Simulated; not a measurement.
# Na2O2Pt, r2SCAN: a self-consistent calculation at fixed positions

Program: an electronic-structure code (development build), plane waves with its own PAW datasets. The cell matches entry 1539405 of the Crystallography Open Database, at 1.011 times its volume per atom.

## Input

Lengths are in Å, energies in eV and positions fractional. Keys for the starting density, mixing and convergence are left out.

```yaml
crystal:
  lattice:
    - [0.0, 3.130011, 0.0]
    - [4.601187, 0.0, 0.0]
    - [2.300593, 1.565006, -4.810925]
  atoms:
    - { symbol: Na, position: [0.32, 0.32, 0.36] }
    - { symbol: Na, position: [0.68, 0.68, 0.64] }
    - { symbol: O, position: [0.36, 0.86, 0.28] }
    - { symbol: O, position: [0.64, 0.14, 0.72] }
    - { symbol: Pt, position: [0.0, 0.0, 0.0] }
kpoints:
  mp_grid: { grid: [6, 4, 4], shift: [0.5, 0.0, 0.0] }
magnetization:
  spin_polarized: false
scf:
  occupations: { method: fermi_dirac }
  lower_state_search: "off"
hamiltonian:
  pseudopotentials: { kind: paw }
  xc: r2scan
basis:
  ecutwfc: 500
```

## Result

- Free energy: -16652.2115 eV per cell, -3330.4423 eV per atom (its zero depends on the PAW datasets)
- Energy extrapolated to zero smearing: -16652.2115 eV per cell
- Valence electrons: 48
- k-points at the start of the run: 30
- Spin: not polarised

Electrons near each atom are the smooth valence density's integral over a sphere (radii in Å: Na 1.40, O 0.95, Pt 1.40). The spheres may overlap, only waves up to 11 Å⁻¹ are summed, and the values aren't ionic charges.

| Atom | Electrons |
|---|---|
| Na 1 | 8.44 |
| Na 2 | 8.44 |
| O 3 | 5.69 |
| O 4 | 5.69 |
| Pt 5 | 17.17 |

Long-wave Fourier components of the smooth valence density, as its integral over the cell times exp(-iG·r), in electrons:

| h k l | d, Å | Re | Im |
|---|---|---|---|
| 0 0 1 | 4.811 | 2.58 | 0.00 |
| 0 1 0 | 4.151 | 13.9 | 0.00 |
| 0 1 1 | 4.151 | 13.9 | 0.00 |
| 1 0 0 | 2.977 | -0.52 | 0.00 |
| 1 0 1 | 2.977 | -0.52 | 0.00 |
| 0 1 2 | 2.631 | 14.4 | 0.00 |
| 0 1 -1 | 2.631 | 14.4 | 0.00 |
| 1 1 1 | 2.588 | 13.8 | 0.00 |
| 1 -1 0 | 2.588 | 13.8 | 0.00 |
| 0 0 2 | 2.405 | -0.60 | 0.00 |
| 0 2 1 | 2.301 | 26.3 | 0.00 |
| 1 1 0 | 2.279 | 1.90 | 0.00 |
| 1 1 2 | 2.279 | 1.90 | 0.00 |
| 1 -1 1 | 2.279 | 1.90 | 0.00 |

This state isn't known to be the ground state.
